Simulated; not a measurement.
# Cr4O8H4, PBE: a self-consistent calculation at fixed positions

Program: an electronic-structure code (development build), plane waves with its own PAW datasets. The cell is a crystal's, with a point defect. It was generated, and needn't be a real material. It carries a charge of -1 e.

## Input

Lengths are in Å, energies in eV and positions fractional. Keys for the starting density, mixing and convergence are left out.

```yaml
crystal:
  lattice:
    - [5.035929, 0.065287, -0.102537]
    - [-0.004652, 4.514794, 3.011115]
    - [-0.120051, -4.485607, 2.968695]
  atoms:
    - { symbol: Cr, position: [0.999361, 0.630844, 0.374725], spin: 3.0 }
    - { symbol: O, position: [0.999355, 0.124485, 0.866671] }
    - { symbol: Cr, position: [0.502787, 0.123749, 0.37968], spin: 3.0 }
    - { symbol: Cr, position: [0.496947, 0.624318, 0.879176], spin: 3.0 }
    - { symbol: Cr, position: [0.364479, 0.734832, 0.264795], spin: 3.0 }
    - { symbol: O, position: [0.364947, 0.229248, 0.758589] }
    - { symbol: O, position: [0.862865, 0.017391, 0.484196] }
    - { symbol: O, position: [0.868463, 0.517013, 0.983646] }
    - { symbol: O, position: [0.667247, 0.502417, 0.494272] }
    - { symbol: O, position: [0.665449, 0.998771, 0.997222] }
    - { symbol: O, position: [0.171516, 0.245441, 0.255115] }
    - { symbol: O, position: [0.164448, 0.749356, 0.752979] }
    - { symbol: H, position: [0.523432, 0.606173, 0.3954] }
    - { symbol: H, position: [0.526956, 0.105975, 0.893824] }
    - { symbol: H, position: [0.026767, 0.146475, 0.348807] }
    - { symbol: H, position: [0.0299, 0.64177, 0.851906] }
kpoints:
  mp_grid: { grid: [4, 4, 4], shift: [0.0, 0.5, 0.5] }
magnetization:
  spin_polarized: true
scf:
  occupations: { method: fermi_dirac, width: 0.0559 }
hamiltonian:
  pseudopotentials: { kind: paw }
  xc: pbe
total_charge: -1
basis:
  ecutwfc: 420
```

## Result

- Free energy: -18090.1626 eV per cell, -1130.6352 eV per atom (its zero depends on the PAW datasets)
- Energy extrapolated to zero smearing: -18090.1265 eV per cell
- Valence electrons: 109
- k-points at the start of the run: 32
- Spin: collinear
- Total spin moment of the cell: about 2.3 μB

Electrons near each atom are the smooth valence density's integral over a sphere (radii in Å: Cr 1.40, O 0.95, H 0.66). The spheres may overlap, only waves up to 11 Å⁻¹ are summed, and the values aren't ionic charges. The spin moments are the program's own, from other spheres that don't overlap.

| Atom | Electrons | Spin moment, μB |
|---|---|---|
| Cr 1 | 13.95 | 2.13 |
| O 2 | 5.18 | -1.63 |
| Cr 3 | 14.13 | 1.85 |
| Cr 4 | 14.03 | 1.92 |
| Cr 5 | 14.57 | -1.18 |
| O 6 | 5.61 | -0.11 |
| O 7 | 5.60 | -0.16 |
| O 8 | 5.61 | -0.14 |
| O 9 | 5.74 | -0.07 |
| O 10 | 5.70 | -0.08 |
| O 11 | 5.73 | -0.06 |
| O 12 | 5.74 | -0.07 |
| H 13 | 0.94 | -0.03 |
| H 14 | 0.76 | 0.01 |
| H 15 | 0.76 | 0.01 |
| H 16 | 0.76 | 0.01 |

Long-wave Fourier components of the smooth valence density, as the integral over the cell of the density times exp(-iG·r), in electrons:

| h k l | d, Å | Re | Im |
|---|---|---|---|
| 1 0 0 | 5.031 | -10.9 | -5.05 |
| 0 1 0 | 5.002 | -4.42 | 11.5 |
| 0 0 1 | 4.954 | -5.52 | -10.9 |
| 0 1 -1 | 4.499 | -6.64 | 5.43 |
| 1 0 -1 | 3.619 | 0.37 | 0.10 |
| 1 -1 0 | 3.584 | -7.96 | 0.03 |
| 1 1 0 | 3.512 | 0.66 | 1.15 |
| 1 0 1 | 3.447 | -7.43 | 0.42 |
| 1 1 -1 | 3.398 | 1.11 | -24.9 |
| 1 -1 1 | 3.311 | 6.02 | 32.5 |
| 0 1 1 | 2.988 | 0.11 | 0.97 |
| 0 2 -1 | 2.692 | 5.07 | -1.23 |
| 0 1 -2 | 2.670 | 4.61 | -0.88 |
| 1 -1 -1 | 2.617 | 5.62 | -0.50 |

This state isn't known to be the ground state.
